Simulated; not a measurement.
# Cu3NbS4, r2SCAN +U: a self-consistent calculation at fixed positions

Program: an electronic-structure code (development build), plane waves with its own PAW datasets. The cell matches entry 2206580 of the Crystallography Open Database, at 1.041 times its volume per atom.

## Input

Lengths are in Å, energies in eV and positions fractional. Keys for the starting density, mixing and convergence are left out.

```yaml
crystal:
  lattice:
    - [5.57401326, 0.0, 0.0]
    - [0.0, 5.57401326, 0.0]
    - [0.0, 0.0, 5.57401326]
  atoms:
    - { symbol: Cu, position: [0.5, 0.0, 0.0] }
    - { symbol: Cu, position: [0.0, 0.5, 0.0] }
    - { symbol: Cu, position: [0.0, 0.0, 0.5] }
    - { symbol: Nb, position: [0.0, 0.0, 0.0] }
    - { symbol: S, position: [0.2426, 0.2426, 0.2426] }
    - { symbol: S, position: [0.2426, 0.7574, 0.7574] }
    - { symbol: S, position: [0.7574, 0.7574, 0.2426] }
    - { symbol: S, position: [0.7574, 0.2426, 0.7574] }
kpoints:
  mp_grid: { grid: [3, 3, 3], shift: [0.5, 0.5, 0.5] }
magnetization:
  spin_polarized: true
scf:
  occupations: { method: fermi_dirac }
hamiltonian:
  pseudopotentials: { kind: paw }
  xc: r2scan
  hubbard:
    projectors: all-electron-ortho-atomic
    sites:
      - { species: Cu, l: d, u_eff: 5.44 }
      - { species: Nb, l: d, u_eff: 1.61 }
basis:
  ecutwfc: 500
```

## Result

- Free energy: -28082.6396 eV per cell, -3510.3300 eV per atom (its zero depends on the PAW datasets)
- Energy extrapolated to zero smearing: -28082.6396 eV per cell
- Valence electrons: 94
- k-points at the start of the run: 4
- Spin: collinear, with every site's spin moment under 0.01 μB

Electrons near each atom are the smooth valence density's integral over a sphere (radii in Å: Cu 1.40, Nb 1.40, S 1.32). The spheres may overlap, only waves up to 11 Å⁻¹ are summed, and the values aren't ionic charges.

| Atom | Electrons |
|---|---|
| Cu 1 | 18.64 |
| Cu 2 | 18.64 |
| Cu 3 | 18.64 |
| Nb 4 | 11.54 |
| S 5 | 5.42 |
| S 6 | 5.42 |
| S 7 | 5.42 |
| S 8 | 5.42 |

Long-wave Fourier components of the smooth valence density, as its integral over the cell times exp(-iG·r), in electrons:

| h k l | d, Å | Re | Im |
|---|---|---|---|
| 0 0 1 | 5.574 | 28.6 | 0.00 |
| 0 1 0 | 5.574 | 28.6 | 0.00 |
| 1 0 0 | 5.574 | 28.6 | 0.00 |
| 0 1 1 | 3.941 | -7.53 | 0.00 |
| 0 1 -1 | 3.941 | -7.53 | 0.00 |
| 1 0 1 | 3.941 | -7.53 | 0.00 |
| 1 0 -1 | 3.941 | -7.53 | 0.00 |
| 1 1 0 | 3.941 | -7.53 | 0.00 |
| 1 -1 0 | 3.941 | -7.53 | 0.00 |
| 1 1 1 | 3.218 | -37.9 | 11.6 |
| 1 1 -1 | 3.218 | -37.9 | -11.6 |
| 1 -1 1 | 3.218 | -37.9 | -11.6 |
| 1 -1 -1 | 3.218 | -37.9 | 11.6 |
| 0 0 2 | 2.787 | 39.6 | 0.00 |

This state isn't known to be the ground state.
